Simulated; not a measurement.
# Pb4Te2O10, r2SCAN: a self-consistent calculation at fixed positions

Program: an electronic-structure code (development build), plane waves with its own PAW datasets. The cell is a slab in vacuum. It was generated, and needn't be a real material.

## Input

Lengths are in Å, energies in eV and positions fractional. Keys for the starting density, mixing and convergence are left out.

```yaml
crystal:
  lattice:
    - [7.108008, 0.0, 0.0]
    - [1.033174, 7.006562, 0.0]
    - [0.0, 0.0, 21.03792214]
  atoms:
    - { symbol: Pb, position: [0.30413, 0.297654, 0.44708906] }
    - { symbol: Pb, position: [0.014623, 0.595988, 0.5501504] }
    - { symbol: Pb, position: [0.448813, 0.813872, 0.51166992] }
    - { symbol: Pb, position: [0.731454, 0.487745, 0.41540886] }
    - { symbol: Te, position: [0.564253, 0.364113, 0.58836931] }
    - { symbol: Te, position: [0.871516, 0.067591, 0.48697848] }
    - { symbol: O, position: [0.378494, 0.191188, 0.56919966] }
    - { symbol: O, position: [0.735727, 0.845376, 0.49950623] }
    - { symbol: O, position: [0.369356, 0.874448, 0.41352622] }
    - { symbol: O, position: [0.935758, 0.290966, 0.45700606] }
    - { symbol: O, position: [0.794318, 0.170125, 0.56314326] }
    - { symbol: O, position: [0.927582, 0.945669, 0.41163069] }
    - { symbol: O, position: [0.650435, 0.132178, 0.44191916] }
    - { symbol: O, position: [0.194575, 0.619185, 0.45892739] }
    - { symbol: O, position: [0.07094, 0.963101, 0.52437181] }
    - { symbol: O, position: [0.562227, 0.487413, 0.5139976] }
kpoints:
  mp_grid: { grid: [3, 3, 1], shift: [0.5, 0.5, 0.0] }
magnetization:
  spin_polarized: false
scf:
  occupations: { method: fermi_dirac }
hamiltonian:
  pseudopotentials: { kind: paw }
  xc: r2scan
basis:
  ecutwfc: 500
```

## Result

- Free energy: -67339.4740 eV per cell, -4208.7171 eV per atom (its zero depends on the PAW datasets)
- Energy extrapolated to zero smearing: -67339.3267 eV per cell
- Valence electrons: 148
- k-points at the start of the run: 5
- Spin: not polarised

Electrons near each atom are the smooth valence density's integral over a sphere (radii in Å: Pb 1.40, Te 1.40, O 0.95). The spheres may overlap, only waves up to 11 Å⁻¹ are summed, and the values aren't ionic charges.

| Atom | Electrons |
|---|---|
| Pb 1 | 11.78 |
| Pb 2 | 11.77 |
| Pb 3 | 12.05 |
| Pb 4 | 11.91 |
| Te 5 | 14.58 |
| Te 6 | 16.61 |
| O 7 | 5.56 |
| O 8 | 5.73 |
| O 9 | 5.37 |
| O 10 | 5.89 |
| O 11 | 5.84 |
| O 12 | 5.61 |
| O 13 | 5.72 |
| O 14 | 5.48 |
| O 15 | 5.89 |
| O 16 | 5.85 |

Long-wave Fourier components of the smooth valence density, as the integral over the cell of the density times exp(-iG·r), in electrons:

| h k l | d, Å | Re | Im |
|---|---|---|---|
| 0 0 1 | 21.038 | -137 | -4.58 |
| 0 0 2 | 10.519 | 107 | 7.90 |
| 1 0 0 | 7.032 | -6.09 | 17.8 |
| 0 0 3 | 7.013 | -67.3 | -9.16 |
| 0 1 0 | 7.007 | -0.85 | -15.1 |
| 1 0 1 | 6.669 | 4.98 | -20.7 |
| 1 0 -1 | 6.669 | 3.64 | -11.1 |
| 0 1 1 | 6.648 | 2.54 | 8.67 |
| 0 1 -1 | 6.648 | -4.15 | 16.8 |
| 1 0 2 | 5.846 | -0.71 | 18.7 |
| 1 0 -2 | 5.846 | 1.15 | 3.11 |
| 0 1 2 | 5.831 | 0.74 | 0.40 |
| 0 1 -2 | 5.831 | 9.42 | -13.0 |
| 1 1 0 | 5.370 | 22.0 | 9.08 |

This state isn't known to be the ground state.
